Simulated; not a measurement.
# Ni3V, PBE: a self-consistent calculation at fixed positions

Program: an electronic-structure code (development build), plane waves with its own PAW datasets. The cell is strained, with displaced atoms. It was generated, and needn't be a real material.

## Input

Lengths are in Å, energies in eV and positions fractional. Keys for the starting density, mixing and convergence are left out.

```yaml
crystal:
  lattice:
    - [-0.016558, 3.471294, 0.001081]
    - [3.459657, -0.016558, 0.05482]
    - [1.66564, 1.726266, -3.453732]
  atoms:
    - { symbol: Ni, position: [0.541658, 0.523416, 0.992133] }
    - { symbol: V, position: [0.985034, 0.028511, 0.981315] }
    - { symbol: Ni, position: [0.710524, 0.274527, 0.53081] }
    - { symbol: Ni, position: [0.232903, 0.766814, 0.523175] }
kpoints:
  mp_grid: { grid: [6, 6, 5], shift: [0.5, 0.0, 0.0] }
magnetization:
  spin_polarized: false
scf:
  occupations: { method: fermi_dirac }
  lower_state_search: "off"
hamiltonian:
  pseudopotentials: { kind: paw }
  xc: pbe
basis:
  ecutwfc: 420
```

## Result

- Free energy: -20431.9859 eV per cell, -5107.9965 eV per atom (its zero depends on the PAW datasets)
- Energy extrapolated to zero smearing: -20431.9456 eV per cell
- Valence electrons: 67
- k-points at the start of the run: 90
- Spin: not polarised

Electrons near each atom are the smooth valence density's integral over a sphere (radii in Å: Ni 1.38, V 1.40). The spheres may overlap, only waves up to 11 Å⁻¹ are summed, and the values aren't ionic charges.

| Atom | Electrons |
|---|---|
| Ni 1 | 18.37 |
| V 2 | 12.89 |
| Ni 3 | 18.33 |
| Ni 4 | 18.35 |

Long-wave Fourier components of the smooth valence density, as the integral over the cell of the density times exp(-iG·r), in electrons:

| h k l | d, Å | Re | Im |
|---|---|---|---|
| 0 0 1 | 3.480 | -4.98 | 6.73 |
| 0 1 0 | 3.137 | -5.96 | 0.58 |
| 1 0 0 | 3.107 | -6.79 | 4.07 |
| 1 0 1 | 3.105 | -3.90 | 4.77 |
| 0 1 1 | 3.058 | -3.98 | 0.44 |
| 1 -1 0 | 2.462 | -4.22 | -6.85 |
| 1 1 1 | 2.438 | -5.72 | -1.09 |
| 1 -1 1 | 2.031 | 36.7 | 4.39 |
| 1 1 0 | 2.019 | 36.3 | -3.65 |
| 1 -1 -1 | 1.989 | 34.1 | 8.64 |
| 1 1 2 | 1.976 | 35.1 | -8.26 |
| 0 1 -1 | 1.956 | -4.78 | 0.38 |
| 1 0 -1 | 1.930 | -2.43 | 3.64 |
| 1 0 2 | 1.928 | -5.31 | 3.51 |

This state isn't known to be the ground state. Spin polarisation was switched off, and a magnetic state may lie much lower.
